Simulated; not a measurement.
# Rb2N2O6, a composed functional: a self-consistent calculation at fixed positions

Program: an electronic-structure code (development build), plane waves with its own PAW datasets. The cell is a known structure type with other elements put in, at an estimated volume. It was generated, and needn't be a real material.

## Input

Lengths are in Å, energies in eV and positions fractional. Keys for the starting density, mixing and convergence are left out.

```yaml
crystal:
  lattice:
    - [5.736214, 0.0, 0.0]
    - [0.0, 5.054197, 0.0]
    - [0.0, 0.0, 4.892046]
  atoms:
    - { symbol: Rb, position: [0.0, 0.5, 0.59] }
    - { symbol: Rb, position: [0.5, 0.0, 0.41] }
    - { symbol: "N", position: [0.0, 0.0, 0.0] }
    - { symbol: "N", position: [0.5, 0.5, 0.0] }
    - { symbol: O, position: [0.18, 0.0, 0.88] }
    - { symbol: O, position: [0.82, 0.0, 0.88] }
    - { symbol: O, position: [0.68, 0.5, 0.12] }
    - { symbol: O, position: [0.32, 0.5, 0.12] }
    - { symbol: O, position: [0.0, 0.0, 0.24] }
    - { symbol: O, position: [0.5, 0.5, 0.76] }
kpoints:
  mp_grid: { grid: [3, 4, 4], shift: [0.5, 0.0, 0.0] }
magnetization:
  spin_polarized: false
scf:
  occupations: { method: cold, width: 0.0173 }
  lower_state_search: "off"
hamiltonian:
  pseudopotentials: { kind: paw }
  xc:
    exchange: { pbe: { weight: 1.0, kappa: 1.082, mu: 0.2499 } }
    correlation: lyp
basis:
  ecutwfc: 420
```

## Result

- Free energy: -10773.0717 eV per cell, -1077.3072 eV per atom (its zero depends on the PAW datasets)
- Energy extrapolated to zero smearing: -10773.0717 eV per cell
- Valence electrons: 64
- k-points at the start of the run: 18
- Spin: not polarised

Electrons near each atom are the smooth valence density's integral over a sphere (radii in Å: Rb 1.40, N 1.02, O 0.95). The spheres may overlap, only waves up to 11 Å⁻¹ are summed, and the values aren't ionic charges.

| Atom | Electrons |
|---|---|
| Rb 1 | 7.47 |
| Rb 2 | 7.47 |
| N 3 | 7.60 |
| N 4 | 7.60 |
| O 5 | 6.18 |
| O 6 | 6.18 |
| O 7 | 6.18 |
| O 8 | 6.18 |
| O 9 | 6.22 |
| O 10 | 6.22 |

Long-wave Fourier components of the smooth valence density, as the integral over the cell of the density times exp(-iG·r), in electrons:

| h k l | d, Å | Re | Im |
|---|---|---|---|
| 0 0 1 | 4.892 | 13.4 | 0.00 |
| 1 1 0 | 3.792 | 14.8 | 0.00 |
| 1 -1 0 | 3.792 | 14.8 | 0.00 |
| 1 0 1 | 3.722 | 0.00 | 1.51 |
| 1 0 -1 | 3.722 | 0.00 | -1.51 |
| 0 1 1 | 3.515 | 0.00 | -1.75 |
| 0 1 -1 | 3.515 | 0.00 | 1.75 |
| 1 1 1 | 2.997 | 18.8 | 0.00 |
| 1 1 -1 | 2.997 | 18.8 | 0.00 |
| 1 -1 1 | 2.997 | 18.8 | 0.00 |
| 1 -1 -1 | 2.997 | 18.8 | 0.00 |
| 2 0 0 | 2.868 | 10.7 | 0.00 |
| 0 2 0 | 2.527 | 35.2 | 0.00 |
| 2 0 1 | 2.474 | -7.31 | 0.00 |

This state isn't known to be the ground state.
